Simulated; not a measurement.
# Ba4Hg2, PBE: a self-consistent calculation at fixed positions

Program: an electronic-structure code (development build), plane waves with its own PAW datasets. The cell is strained, with displaced atoms. It was generated, and needn't be a real material.

## Input

Lengths are in Å, energies in eV and positions fractional. Keys for the starting density, mixing and convergence are left out.

```yaml
crystal:
  lattice:
    - [-1.994791, 2.131302, 7.484387]
    - [4.167999, 0.063721, 0.031713]
    - [0.127442, 8.553136, 0.027516]
  atoms:
    - { symbol: Ba, position: [0.726648, 0.335271, 0.351804] }
    - { symbol: Ba, position: [0.739403, 0.368045, 0.79664] }
    - { symbol: Ba, position: [0.25329, 0.705225, 0.176177] }
    - { symbol: Ba, position: [0.251852, 0.675326, 0.690492] }
    - { symbol: Hg, position: [0.000379, 0.049816, 0.000637] }
    - { symbol: Hg, position: [0.992139, 0.983164, 0.524745] }
kpoints:
  mp_grid: { grid: [3, 5, 3], shift: [0.0, 0.5, 0.0] }
magnetization:
  spin_polarized: false
scf:
  occupations: { method: fermi_dirac }
  lower_state_search: "off"
hamiltonian:
  pseudopotentials: { kind: paw }
  xc: pbe
basis:
  ecutwfc: 420
```

## Result

- Free energy: -51427.1489 eV per cell, -8571.1915 eV per atom (its zero depends on the PAW datasets)
- Energy extrapolated to zero smearing: -51427.0489 eV per cell
- Valence electrons: 80
- k-points at the start of the run: 23
- Spin: not polarised

Electrons near each atom are the smooth valence density's integral over a sphere (radii in Å: Ba 1.40, Hg 1.40). The spheres may overlap, only waves up to 11 Å⁻¹ are summed, and the values aren't ionic charges.

| Atom | Electrons |
|---|---|
| Ba 1 | 7.35 |
| Ba 2 | 7.37 |
| Ba 3 | 7.35 |
| Ba 4 | 7.37 |
| Hg 5 | 18.57 |
| Hg 6 | 18.62 |

Long-wave Fourier components of the smooth valence density, as its integral over the cell times exp(-iG·r), in electrons:

| h k l | d, Å | Re | Im |
|---|---|---|---|
| 0 0 1 | 8.209 | -1.69 | 4.47 |
| 1 0 0 | 7.493 | 35.0 | 0.77 |
| 1 0 1 | 6.516 | -0.37 | -0.67 |
| 1 0 -1 | 4.894 | 1.53 | -6.14 |
| 1 0 2 | 4.118 | 15.2 | -3.81 |
| 0 0 2 | 4.104 | 17.1 | -4.69 |
| 0 1 0 | 4.030 | 19.7 | -1.76 |
| 1 -1 0 | 3.998 | 12.8 | 0.75 |
| 2 0 1 | 3.838 | 0.58 | 0.34 |
| 0 1 1 | 3.768 | 0.21 | -3.93 |
| 2 0 0 | 3.746 | 10.5 | -0.33 |
| 1 -1 1 | 3.669 | 0.49 | 7.92 |
| 1 -1 -1 | 3.525 | 0.00 | 3.55 |
| 0 1 -1 | 3.483 | 0.28 | -4.42 |

This state isn't known to be the ground state.
